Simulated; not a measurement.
# F10Ag2B2, a composed functional: a self-consistent calculation at fixed positions

Program: an electronic-structure code (development build), plane waves with its own PAW datasets. The cell is strained, with displaced atoms. It was generated, and needn't be a real material.

## Input

Lengths are in Å, energies in eV and positions fractional. Keys for the starting density, mixing and convergence are left out.

```yaml
crystal:
  lattice:
    - [6.687672, -0.067692, 0.031124]
    - [-0.067692, 6.633961, -0.031022]
    - [0.018637, -0.018576, 3.911219]
  atoms:
    - { symbol: F, position: [0.304461, 0.594022, 0.194122] }
    - { symbol: F, position: [0.904046, 0.298248, 0.220238] }
    - { symbol: F, position: [0.183887, 0.9095, 0.200228] }
    - { symbol: F, position: [0.595482, 0.178901, 0.220668] }
    - { symbol: F, position: [0.68638, 0.396916, 0.797138] }
    - { symbol: F, position: [0.088302, 0.695484, 0.799189] }
    - { symbol: F, position: [0.814882, 0.088196, 0.804213] }
    - { symbol: F, position: [0.415127, 0.817788, 0.79531] }
    - { symbol: F, position: [0.241314, 0.250724, 0.692261] }
    - { symbol: F, position: [0.751519, 0.755742, 0.304566] }
    - { symbol: Ag, position: [0.237119, 0.266458, 0.177067] }
    - { symbol: Ag, position: [0.753359, 0.74817, 0.821761] }
    - { symbol: B, position: [0.248911, 0.748054, 0.996692] }
    - { symbol: B, position: [0.739616, 0.242579, 0.988081] }
kpoints:
  mp_grid: { grid: [3, 3, 5], shift: [0.5, 0.0, 0.5] }
magnetization:
  spin_polarized: false
scf:
  occupations: { method: methfessel_paxton, width: 0.0555 }
  lower_state_search: "off"
hamiltonian:
  pseudopotentials: { kind: paw }
  xc:
    exchange: { pbe: { weight: 1.0, kappa: 0.455, mu: 0.1395 } }
    correlation: pbe
basis:
  ecutwfc: 420
```

## Result

- Free energy: -23341.7364 eV per cell, -1667.2669 eV per atom (its zero depends on the PAW datasets)
- Energy extrapolated to zero smearing: -23341.7361 eV per cell
- Valence electrons: 114
- k-points at the start of the run: 23
- Spin: not polarised

Electrons near each atom are the smooth valence density's integral over a sphere (radii in Å: F 0.96, Ag 1.40, B 1.15). The spheres may overlap, only waves up to 11 Å⁻¹ are summed, and the values aren't ionic charges.

| Atom | Electrons |
|---|---|
| F 1 | 6.86 |
| F 2 | 6.78 |
| F 3 | 6.81 |
| F 4 | 6.82 |
| F 5 | 6.86 |
| F 6 | 6.84 |
| F 7 | 6.86 |
| F 8 | 6.79 |
| F 9 | 6.71 |
| F 10 | 6.72 |
| Ag 11 | 18.10 |
| Ag 12 | 18.11 |
| B 13 | 6.40 |
| B 14 | 6.53 |

Long-wave Fourier components of the smooth valence density, as its integral over the cell times exp(-iG·r), in electrons:

| h k l | d, Å | Re | Im |
|---|---|---|---|
| 1 0 0 | 6.686 | 2.47 | 0.60 |
| 0 1 0 | 6.633 | 0.24 | -0.18 |
| 1 -1 0 | 4.757 | 14.2 | 3.30 |
| 1 1 0 | 4.662 | -14.2 | 1.49 |
| 0 0 1 | 3.911 | 25.1 | -0.18 |
| 1 0 1 | 3.390 | -20.8 | -1.66 |
| 0 1 -1 | 3.383 | 21.5 | 0.56 |
| 1 0 -1 | 3.362 | 22.1 | 0.29 |
| 0 1 1 | 3.355 | -22.1 | 1.88 |
| 2 0 0 | 3.343 | -47.3 | -2.93 |
| 0 2 0 | 3.316 | -48.0 | 2.54 |
| 1 -1 1 | 3.041 | 2.35 | 1.69 |
| 2 -1 0 | 3.010 | 4.84 | -0.36 |
| 1 -1 -1 | 3.002 | -3.49 | 0.42 |

This state isn't known to be the ground state.
